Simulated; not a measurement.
# I2Sb2Se4Mn2, LDA: a self-consistent calculation at fixed positions

Program: an electronic-structure code (development build), plane waves with its own PAW datasets. The cell is strained, with displaced atoms. It was generated, and needn't be a real material.

## Input

Lengths are in Å, energies in eV and positions fractional. Keys for the starting density, mixing and convergence are left out.

```yaml
crystal:
  lattice:
    - [-0.002624, 4.186986, -0.008637]
    - [6.561387, -2.097823, 0.15861]
    - [-0.013435, 0.021475, -10.207727]
  atoms:
    - { symbol: I, position: [0.381122, 0.726989, 0.919085] }
    - { symbol: I, position: [0.618226, 0.292867, 0.076065] }
    - { symbol: Sb, position: [0.282468, 0.597646, 0.335325] }
    - { symbol: Sb, position: [0.728293, 0.409217, 0.691786] }
    - { symbol: Se, position: [0.064873, 0.142038, 0.750401] }
    - { symbol: Se, position: [0.902044, 0.84131, 0.245254] }
    - { symbol: Se, position: [0.323147, 0.70205, 0.558182] }
    - { symbol: Se, position: [0.678098, 0.256255, 0.498257] }
    - { symbol: Mn, position: [0.990395, 0.974658, 0.520613] }
    - { symbol: Mn, position: [0.933366, 0.979996, 0.002159] }
kpoints:
  mp_grid: { grid: [5, 3, 2], shift: [0.0, 0.0, 0.0] }
magnetization:
  spin_polarized: false
scf:
  occupations: { method: fermi_dirac }
  lower_state_search: "off"
hamiltonian:
  pseudopotentials: { kind: paw }
  xc: lda
basis:
  ecutwfc: 420
```

## Result

- Free energy: -56594.7674 eV per cell, -5659.4767 eV per atom (its zero depends on the PAW datasets)
- Energy extrapolated to zero smearing: -56594.4509 eV per cell
- Valence electrons: 158
- k-points at the start of the run: 16
- Spin: not polarised

Electrons near each atom are the smooth valence density's integral over a sphere (radii in Å: I 1.40, Sb 1.40, Se 1.40, Mn 1.40). The spheres may overlap, only waves up to 11 Å⁻¹ are summed, and the values aren't ionic charges.

| Atom | Electrons |
|---|---|
| I 1 | 15.05 |
| I 2 | 15.00 |
| Sb 3 | 13.05 |
| Sb 4 | 13.25 |
| Se 5 | 14.90 |
| Se 6 | 14.86 |
| Se 7 | 15.09 |
| Se 8 | 15.25 |
| Mn 9 | 14.04 |
| Mn 10 | 14.06 |

Long-wave Fourier components of the smooth valence density, as its integral over the cell times exp(-iG·r), in electrons:

| h k l | d, Å | Re | Im |
|---|---|---|---|
| 0 0 1 | 10.204 | -12.9 | 8.47 |
| 0 1 0 | 6.560 | 11.5 | 4.90 |
| 0 1 -1 | 5.581 | -8.10 | -0.66 |
| 0 1 1 | 5.457 | 25.1 | 1.25 |
| 0 0 2 | 5.102 | 22.6 | -10.4 |
| 0 1 -2 | 4.077 | 33.5 | 1.60 |
| 1 -1 0 | 3.990 | 4.48 | 5.46 |
| 1 0 0 | 3.987 | 11.8 | 8.08 |
| 0 1 2 | 3.980 | -6.59 | -1.88 |
| 1 -1 1 | 3.731 | 6.12 | -3.59 |
| 1 0 -1 | 3.718 | -9.34 | 4.09 |
| 1 0 1 | 3.709 | 1.35 | 6.02 |
| 1 -1 -1 | 3.702 | 17.9 | 3.44 |
| 0 0 3 | 3.401 | 2.95 | 9.15 |

This state isn't known to be the ground state.
